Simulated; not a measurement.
# Ni4Zr4Ge4, PBE: a self-consistent calculation at fixed positions

Program: an electronic-structure code (development build), plane waves with its own PAW datasets. The cell is a known structure type with other elements put in, then strained and with its atoms displaced. It was generated, and needn't be a real material.

## Input

Lengths are in Å, energies in eV and positions fractional. Keys for the starting density, mixing and convergence are left out.

```yaml
crystal:
  lattice:
    - [6.505371, -0.082201, -0.002509]
    - [-0.049078, 3.881376, 0.006261]
    - [-0.002888, 0.012073, 7.581251]
  atoms:
    - { symbol: Ni, position: [0.129343, 0.248523, 0.040345] }
    - { symbol: Ni, position: [0.354687, 0.761815, 0.557056] }
    - { symbol: Ni, position: [0.672659, 0.283491, 0.436809] }
    - { symbol: Ni, position: [0.87419, 0.745992, 0.919555] }
    - { symbol: Zr, position: [0.083387, 0.312772, 0.669899] }
    - { symbol: Zr, position: [0.520001, 0.766745, 0.185483] }
    - { symbol: Zr, position: [0.520829, 0.266889, 0.791325] }
    - { symbol: Zr, position: [0.979697, 0.744365, 0.313009] }
    - { symbol: Ge, position: [0.246039, 0.275003, 0.378573] }
    - { symbol: Ge, position: [0.227565, 0.76866, 0.88345] }
    - { symbol: Ge, position: [0.752991, 0.263479, 0.148685] }
    - { symbol: Ge, position: [0.744689, 0.779078, 0.615264] }
kpoints:
  mp_grid: { grid: [3, 5, 3], shift: [0.0, 0.5, 0.0] }
magnetization:
  spin_polarized: false
scf:
  occupations: { method: fermi_dirac, width: 0.0157 }
  lower_state_search: "off"
hamiltonian:
  pseudopotentials: { kind: paw }
  xc: pbe
basis:
  ecutwfc: 420
```

## Result

- Free energy: -57280.6779 eV per cell, -4773.3898 eV per atom (its zero depends on the PAW datasets)
- Energy extrapolated to zero smearing: -57280.6766 eV per cell
- Valence electrons: 176
- k-points at the start of the run: 23
- Spin: not polarised

Electrons near each atom are the smooth valence density's integral over a sphere (radii in Å: Ni 1.38, Zr 1.40, Ge 1.40). The spheres may overlap, only waves up to 11 Å⁻¹ are summed, and the values aren't ionic charges.

| Atom | Electrons |
|---|---|
| Ni 1 | 17.77 |
| Ni 2 | 17.87 |
| Ni 3 | 17.93 |
| Ni 4 | 17.68 |
| Zr 5 | 10.27 |
| Zr 6 | 10.16 |
| Zr 7 | 10.00 |
| Zr 8 | 10.20 |
| Ge 9 | 13.43 |
| Ge 10 | 13.51 |
| Ge 11 | 13.60 |
| Ge 12 | 13.35 |

Long-wave Fourier components of the smooth valence density, as the integral over the cell of the density times exp(-iG·r), in electrons:

| h k l | d, Å | Re | Im |
|---|---|---|---|
| 0 0 1 | 7.581 | -4.30 | 1.26 |
| 1 0 0 | 6.504 | 5.97 | 0.26 |
| 1 0 -1 | 4.938 | 17.4 | -2.86 |
| 1 0 1 | 4.934 | 33.0 | -1.21 |
| 0 1 0 | 3.880 | -4.90 | 0.80 |
| 0 0 2 | 3.791 | 21.8 | 4.04 |
| 0 1 1 | 3.459 | -22.5 | 2.61 |
| 0 1 -1 | 3.450 | 29.0 | -0.95 |
| 1 -1 0 | 3.370 | -1.08 | -1.11 |
| 1 1 0 | 3.296 | -2.53 | -1.22 |
| 1 0 -2 | 3.276 | -1.76 | -14.7 |
| 1 0 2 | 3.274 | 12.3 | 1.14 |
| 2 0 0 | 3.252 | -30.7 | -8.94 |
| 1 -1 -1 | 3.083 | 8.42 | -6.71 |

This state isn't known to be the ground state. Spin polarisation was switched off, and a magnetic state may lie much lower.
